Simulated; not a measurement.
# S4Al2Cu, PBE +U: a self-consistent calculation at fixed positions

Program: an electronic-structure code (development build), plane waves with its own PAW datasets. The cell is a known structure type with other elements put in, at an estimated volume. It was generated, and needn't be a real material.

## Input

Lengths are in Å, energies in eV and positions fractional. Keys for the starting density, mixing and convergence are left out.

```yaml
crystal:
  lattice:
    - [0.0, 5.363835, 0.0]
    - [5.363835, 0.0, 0.0]
    - [2.681918, 2.681918, -4.983971]
  atoms:
    - { symbol: S, position: [0.405, 0.405, 0.73] }
    - { symbol: S, position: [0.595, 0.135, 0.27] }
    - { symbol: S, position: [0.865, 0.865, 0.73] }
    - { symbol: S, position: [0.135, 0.595, 0.27] }
    - { symbol: Al, position: [0.75, 0.25, 0.5] }
    - { symbol: Al, position: [0.5, 0.5, 0.0] }
    - { symbol: Cu, position: [0.0, 0.0, 0.0], spin: 1.0 }
kpoints:
  mp_grid: { grid: [4, 4, 4], shift: [0.0, 0.0, 0.0] }
magnetization:
  spin_polarized: true
scf:
  occupations: { method: tetrahedron }
hamiltonian:
  pseudopotentials: { kind: paw }
  xc: pbe
  hubbard:
    projectors: all-electron-ortho-atomic
    sites: [{ species: Cu, l: d, u_eff: 2.11 }]
    double_counting: amf
basis:
  ecutwfc: 420
```

## Result

- Free energy: -11313.4043 eV per cell, -1616.2006 eV per atom (its zero depends on the PAW datasets)
- Valence electrons: 49
- k-points at the start of the run: 14
- Spin: collinear
- Total spin moment of the cell: about 1.0 μB

Electrons near each atom are the smooth valence density's integral over a sphere (radii in Å: S 1.32, Al 1.40, Cu 1.40). The spheres may overlap, only waves up to 11 Å⁻¹ are summed, and the values aren't ionic charges. The spin moments are the program's own, from other spheres that don't overlap.

| Atom | Electrons | Spin moment, μB |
|---|---|---|
| S 1 | 5.47 | 0.08 |
| S 2 | 5.47 | 0.08 |
| S 3 | 5.47 | 0.08 |
| S 4 | 5.47 | 0.08 |
| Al 5 | 2.69 | 0.00 |
| Al 6 | 2.75 | 0.00 |
| Cu 7 | 18.25 | 0.43 |

Eigenvalues of the Hubbard occupation matrices (spin up; spin down):

- Cu 7 3d: 0.99 0.99 0.99 1.00 1.00; 0.60 0.99 0.99 0.99 1.00

Long-wave Fourier components of the smooth valence density, as its integral over the cell times exp(-iG·r), in electrons:

| h k l | d, Å | Re | Im |
|---|---|---|---|
| 0 0 1 | 4.984 | 14.7 | 0.00 |
| 0 1 0 | 4.723 | 13.9 | -1.42 |
| 0 1 1 | 4.723 | 13.9 | 1.42 |
| 1 0 0 | 4.723 | 13.9 | 1.42 |
| 1 0 1 | 4.723 | 13.9 | -1.42 |
| 1 1 1 | 3.793 | 16.0 | 0.00 |
| 1 -1 0 | 3.793 | 16.0 | 0.00 |
| 1 1 0 | 3.018 | 15.5 | 10.5 |
| 1 1 2 | 3.018 | 15.5 | -10.5 |
| 1 -1 1 | 3.018 | 15.5 | 10.5 |
| 1 -1 -1 | 3.018 | 15.5 | -10.5 |
| 0 1 2 | 2.825 | 14.7 | -0.25 |
| 0 1 -1 | 2.825 | 14.7 | 0.25 |
| 1 0 2 | 2.825 | 14.7 | 0.25 |

This state isn't known to be the ground state.
